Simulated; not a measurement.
# Na4Cl8Ag2, a composed functional: a self-consistent calculation at fixed positions

Program: an electronic-structure code (development build), plane waves with its own PAW datasets. The cell is a known structure type with other elements put in, at an estimated volume, with no exact symmetry. It was generated, and needn't be a real material.

## Input

Lengths are in Å, energies in eV and positions fractional. Keys for the starting density, mixing and convergence are left out.

```yaml
crystal:
  lattice:
    - [4.10566955, 0.01640369, 0.03960965]
    - [0.04824833, 11.48139813, 0.04851754]
    - [-0.24204427, 0.02786856, 7.04220354]
  atoms:
    - { symbol: Na, position: [0.517554, 0.171118, 0.39697] }
    - { symbol: Na, position: [0.475134, 0.681538, 0.121487] }
    - { symbol: Na, position: [0.496789, 0.826528, 0.602977] }
    - { symbol: Na, position: [0.533273, 0.30826, 0.897837] }
    - { symbol: Cl, position: [0.023737, 0.18856, 0.125241] }
    - { symbol: Cl, position: [0.961297, 0.686646, 0.382921] }
    - { symbol: Cl, position: [0.971469, 0.799604, 0.869091] }
    - { symbol: Cl, position: [0.969433, 0.312637, 0.597691] }
    - { symbol: Ag, position: [0.018659, 0.998851, 0.986512] }
    - { symbol: Ag, position: [0.012297, 0.503261, 0.493976] }
    - { symbol: Cl, position: [0.471698, 0.952442, 0.252842] }
    - { symbol: Cl, position: [0.589414, 0.433978, 0.250737] }
    - { symbol: Cl, position: [0.548403, 0.050966, 0.768083] }
    - { symbol: Cl, position: [0.452671, 0.538636, 0.74435] }
kpoints:
  mp_grid: { grid: [5, 2, 3], shift: [0.0, 0.0, 0.5] }
magnetization:
  spin_polarized: false
scf:
  occupations: { method: fermi_dirac }
  lower_state_search: "off"
hamiltonian:
  pseudopotentials: { kind: paw }
  xc: { exchange: pbe, correlation: pbe }
basis:
  ecutwfc: 420
```

## Result

- Free energy: -29778.6996 eV per cell, -2127.0500 eV per atom (its zero depends on the PAW datasets)
- Energy extrapolated to zero smearing: -29778.5757 eV per cell
- Valence electrons: 130
- k-points at the start of the run: 16
- Spin: not polarised

Electrons near each atom are the smooth valence density's integral over a sphere (radii in Å: Na 1.40, Cl 1.28, Ag 1.40). The spheres may overlap, only waves up to 11 Å⁻¹ are summed, and the values aren't ionic charges.

| Atom | Electrons |
|---|---|
| Na 1 | 8.23 |
| Na 2 | 8.19 |
| Na 3 | 8.21 |
| Na 4 | 8.20 |
| Cl 5 | 6.24 |
| Cl 6 | 6.31 |
| Cl 7 | 6.23 |
| Cl 8 | 6.26 |
| Ag 9 | 17.98 |
| Ag 10 | 18.13 |
| Cl 11 | 6.19 |
| Cl 12 | 6.18 |
| Cl 13 | 6.22 |
| Cl 14 | 6.18 |

Long-wave Fourier components of the smooth valence density, as its integral over the cell times exp(-iG·r), in electrons:

| h k l | d, Å | Re | Im |
|---|---|---|---|
| 0 1 0 | 11.481 | 0.97 | -0.73 |
| 0 0 1 | 7.044 | -1.33 | -0.45 |
| 0 1 1 | 6.026 | 29.6 | 1.24 |
| 0 1 -1 | 5.982 | 30.5 | -3.02 |
| 0 2 0 | 5.740 | 14.9 | -0.57 |
| 0 2 1 | 4.468 | -12.6 | 1.20 |
| 0 2 -1 | 4.432 | 10.7 | -1.64 |
| 1 0 0 | 4.104 | 1.35 | 2.20 |
| 1 1 0 | 3.875 | 1.34 | -0.48 |
| 1 -1 0 | 3.855 | -6.01 | -2.58 |
| 0 3 0 | 3.827 | 0.26 | -0.11 |
| 1 0 -1 | 3.585 | 0.02 | -2.59 |
| 0 0 2 | 3.522 | 18.0 | 4.22 |
| 1 0 1 | 3.509 | -0.50 | -1.10 |

This state isn't known to be the ground state.
